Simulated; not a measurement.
# Sn4Se8, r2SCAN: a self-consistent calculation at fixed positions

Program: an electronic-structure code (development build), plane waves with its own PAW datasets. The cell is a slab in vacuum. It was generated, and needn't be a real material.

## Input

Lengths are in Å, energies in eV and positions fractional. Keys for the starting density, mixing and convergence are left out.

```yaml
crystal:
  lattice:
    - [12.773904, 0.0, 0.0]
    - [-0.576584, -3.747623, 0.0]
    - [0.0, 0.0, 21.93814345]
  atoms:
    - { symbol: Sn, position: [0.222474, 0.06393, 0.38745302] }
    - { symbol: Sn, position: [0.717909, 0.375757, 0.4715096] }
    - { symbol: Sn, position: [0.155074, 0.580252, 0.53017015] }
    - { symbol: Sn, position: [0.648186, 0.877723, 0.58834215] }
    - { symbol: Se, position: [0.856578, 0.440038, 0.39868849] }
    - { symbol: Se, position: [0.32293, 0.743253, 0.46428524] }
    - { symbol: Se, position: [0.79265, 0.919613, 0.54197881] }
    - { symbol: Se, position: [0.238754, 0.093576, 0.59020674] }
    - { symbol: Se, position: [0.591696, 0.770532, 0.407615] }
    - { symbol: Se, position: [0.063101, 0.04972, 0.46662719] }
    - { symbol: Se, position: [0.523071, 0.223787, 0.54938739] }
    - { symbol: Se, position: [0.996514, 0.483668, 0.61254698] }
kpoints:
  mp_grid: { grid: [2, 5, 1], shift: [0.5, 0.0, 0.0] }
magnetization:
  spin_polarized: false
scf:
  occupations: { method: gaussian, width: 0.0407 }
  lower_state_search: "off"
hamiltonian:
  pseudopotentials: { kind: paw }
  xc: r2scan
efield:
  axis: 3
  dipole_correction: true
  amplitude: -0.244
basis:
  ecutwfc: 500
```

## Result

- Free energy: -67974.8227 eV per cell, -5664.5686 eV per atom (its zero depends on the PAW datasets)
- Energy extrapolated to zero smearing: -67974.8169 eV per cell
- Valence electrons: 184
- k-points at the start of the run: 5
- Spin: not polarised

Electrons near each atom are the smooth valence density's integral over a sphere (radii in Å: Sn 1.40, Se 1.40). The spheres may overlap, only waves up to 11 Å⁻¹ are summed, and the values aren't ionic charges.

| Atom | Electrons |
|---|---|
| Sn 1 | 12.13 |
| Sn 2 | 12.32 |
| Sn 3 | 12.41 |
| Sn 4 | 12.72 |
| Se 5 | 14.89 |
| Se 6 | 15.04 |
| Se 7 | 15.52 |
| Se 8 | 15.03 |
| Se 9 | 14.79 |
| Se 10 | 15.10 |
| Se 11 | 15.01 |
| Se 12 | 14.73 |

Long-wave Fourier components of the smooth valence density, as its integral over the cell times exp(-iG·r), in electrons:

| h k l | d, Å | Re | Im |
|---|---|---|---|
| 0 0 1 | 21.938 | -162 | 1.39 |
| 1 0 0 | 12.625 | 8.69 | 2.36 |
| 0 0 2 | 10.969 | 106 | -3.18 |
| 1 0 1 | 10.943 | -4.48 | 1.04 |
| 1 0 -1 | 10.943 | -7.43 | -5.59 |
| 1 0 2 | 8.280 | -2.51 | -2.06 |
| 1 0 -2 | 8.280 | 1.94 | 5.39 |
| 0 0 3 | 7.313 | -39.1 | 5.22 |
| 1 0 3 | 6.328 | 6.83 | 0.28 |
| 1 0 -3 | 6.328 | 4.20 | -0.07 |
| 2 0 0 | 6.313 | -24.5 | -27.5 |
| 2 0 1 | 6.066 | 28.7 | 32.7 |
| 2 0 -1 | 6.066 | 16.4 | 16.8 |
| 0 0 4 | 5.484 | -14.9 | -6.76 |

This state isn't known to be the ground state.
